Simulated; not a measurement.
# Cd2Ti4Cl2O6, PBE: a self-consistent calculation at fixed positions

Program: an electronic-structure code (development build), plane waves with its own PAW datasets. The cell is a known structure type with other elements put in, at an estimated volume. It was generated, and needn't be a real material.

## Input

Lengths are in Å, energies in eV and positions fractional. Keys for the starting density, mixing and convergence are left out.

```yaml
crystal:
  lattice:
    - [3.635388, 0.0, 0.0]
    - [-1.817694, 3.14834, 0.0]
    - [0.0, 0.0, 17.44042]
  atoms:
    - { symbol: Cd, position: [0.66667, 0.33333, 0.75] }
    - { symbol: Cd, position: [0.33333, 0.66667, 0.25] }
    - { symbol: Ti, position: [0.33333, 0.66667, 0.60842] }
    - { symbol: Ti, position: [0.66667, 0.33333, 0.10842] }
    - { symbol: Ti, position: [0.33333, 0.66667, 0.89158] }
    - { symbol: Ti, position: [0.66667, 0.33333, 0.39158] }
    - { symbol: Cl, position: [0.0, 0.0, 0.5] }
    - { symbol: Cl, position: [0.0, 0.0, 0.0] }
    - { symbol: O, position: [0.66667, 0.33333, 0.6353] }
    - { symbol: O, position: [0.33333, 0.66667, 0.1353] }
    - { symbol: O, position: [0.66667, 0.33333, 0.8647] }
    - { symbol: O, position: [0.33333, 0.66667, 0.3647] }
    - { symbol: O, position: [0.33333, 0.66667, 0.75] }
    - { symbol: O, position: [0.66667, 0.33333, 0.25] }
kpoints:
  mp_grid: { grid: [6, 6, 1], shift: [0.0, 0.0, 0.5] }
magnetization:
  spin_polarized: false
scf:
  occupations: { method: fermi_dirac }
  lower_state_search: "off"
hamiltonian:
  pseudopotentials: { kind: paw }
  xc: pbe
basis:
  ecutwfc: 420
```

## Result

- Free energy: -32074.9904 eV per cell, -2291.0707 eV per atom (its zero depends on the PAW datasets)
- Energy extrapolated to zero smearing: -32074.6091 eV per cell
- Valence electrons: 138
- k-points at the start of the run: 7
- Spin: not polarised

Electrons near each atom are the smooth valence density's integral over a sphere (radii in Å: Cd 1.40, Ti 1.40, Cl 1.28, O 0.95). The spheres may overlap, only waves up to 11 Å⁻¹ are summed, and the values aren't ionic charges.

| Atom | Electrons |
|---|---|
| Cd 1 | 19.44 |
| Cd 2 | 19.44 |
| Ti 3 | 10.73 |
| Ti 4 | 10.73 |
| Ti 5 | 10.73 |
| Ti 6 | 10.73 |
| Cl 7 | 6.26 |
| Cl 8 | 6.26 |
| O 9 | 5.70 |
| O 10 | 5.70 |
| O 11 | 5.70 |
| O 12 | 5.70 |
| O 13 | 5.70 |
| O 14 | 5.70 |

Long-wave Fourier components of the smooth valence density, as its integral over the cell times exp(-iG·r), in electrons:

| h k l | d, Å | Re | Im |
|---|---|---|---|
| 0 0 2 | 8.720 | -30.6 | 0.00 |
| 0 0 4 | 4.360 | -0.47 | 0.00 |
| 1 0 0 | 3.148 | -35.5 | 0.00 |
| 1 -1 0 | 3.148 | -35.5 | 0.00 |
| 0 1 0 | 3.148 | -35.5 | 0.00 |
| 0 1 1 | 3.098 | 11.6 | 0.00 |
| 0 1 -1 | 3.098 | -11.6 | 0.00 |
| 1 0 1 | 3.098 | -11.6 | 0.00 |
| 1 0 -1 | 3.098 | 11.6 | 0.00 |
| 1 -1 1 | 3.098 | 11.6 | 0.00 |
| 1 -1 -1 | 3.098 | -11.6 | 0.00 |
| 0 1 2 | 2.961 | 22.9 | 0.00 |
| 0 1 -2 | 2.961 | 22.9 | 0.00 |
| 1 0 2 | 2.961 | 22.9 | 0.00 |

This state isn't known to be the ground state.
